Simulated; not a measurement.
# H4Ti2Fe2, PBE0: a self-consistent calculation at fixed positions

Program: an electronic-structure code (development build), plane waves with its own PAW datasets. The cell matches entry 1525207 of the Crystallography Open Database, at 1.006 times its volume per atom.

## Input

Lengths are in Å, energies in eV and positions fractional. Keys for the starting density, mixing and convergence are left out.

```yaml
crystal:
  lattice:
    - [4.716872, 0.0, 0.0]
    - [-0.577576, 4.670275, 0.0]
    - [0.0, 0.0, 2.840343]
  atoms:
    - { symbol: H, position: [0.0, 0.0, 0.0] }
    - { symbol: Ti, position: [0.274, 0.231, 0.5] }
    - { symbol: Ti, position: [0.726, 0.769, 0.5] }
    - { symbol: H, position: [0.5, 0.0, 0.0] }
    - { symbol: H, position: [0.0, 0.5, 0.5] }
    - { symbol: H, position: [0.5, 0.5, 0.0] }
    - { symbol: Fe, position: [0.2, 0.736, 0.0] }
    - { symbol: Fe, position: [0.8, 0.264, 0.0] }
kpoints:
  mp_grid: { grid: [2, 2, 4], shift: [0, 0, 0] }
magnetization:
  spin_polarized: false
scf:
  occupations: { method: fermi_dirac }
hamiltonian:
  pseudopotentials: { kind: paw }
  xc: pbe0
basis:
  ecutwfc: 420
```

## Result

The hybrid ran on the mesh above. Its free energy and density were then corrected to a 4×4×6 mesh, by adding the change that a PBE run showed between the two meshes.

- Free energy: -14019.6743 eV per cell, -1752.4593 eV per atom (its zero depends on the PAW datasets)
- Valence electrons: 60
- k-points at the start of the run: 12
- Spin: not polarised

Electrons near each atom are the smooth valence density's integral over a sphere (radii in Å: H 0.66, Ti 1.40, Fe 1.40). The spheres may overlap, only waves up to 11 Å⁻¹ are summed, and the values aren't ionic charges.

| Atom | Electrons |
|---|---|
| H 1 | 0.77 |
| Ti 2 | 11.03 |
| Ti 3 | 11.03 |
| H 4 | 0.71 |
| H 5 | 0.69 |
| H 6 | 0.69 |
| Fe 7 | 16.18 |
| Fe 8 | 16.18 |

Long-wave Fourier components of the smooth valence density, as its integral over the cell times exp(-iG·r), in electrons:

| h k l | d, Å | Re | Im |
|---|---|---|---|
| 1 0 0 | 4.681 | 5.73 | 0.00 |
| 0 1 0 | 4.670 | -0.17 | 0.00 |
| 1 -1 0 | 3.530 | -8.71 | 0.00 |
| 1 1 0 | 3.120 | 6.73 | 0.00 |
| 0 0 1 | 2.840 | 9.73 | 0.00 |
| 1 0 1 | 2.428 | 6.89 | 0.00 |
| 1 0 -1 | 2.428 | 6.89 | 0.00 |
| 0 1 1 | 2.427 | -2.13 | 0.00 |
| 0 1 -1 | 2.427 | -2.13 | 0.00 |
| 2 0 0 | 2.341 | -24.6 | 0.00 |
| 0 2 0 | 2.335 | -28.0 | 0.00 |
| 1 -1 1 | 2.213 | -27.3 | 0.00 |
| 1 -1 -1 | 2.213 | -27.3 | 0.00 |
| 2 -1 0 | 2.204 | -13.7 | 0.00 |

This state isn't known to be the ground state.
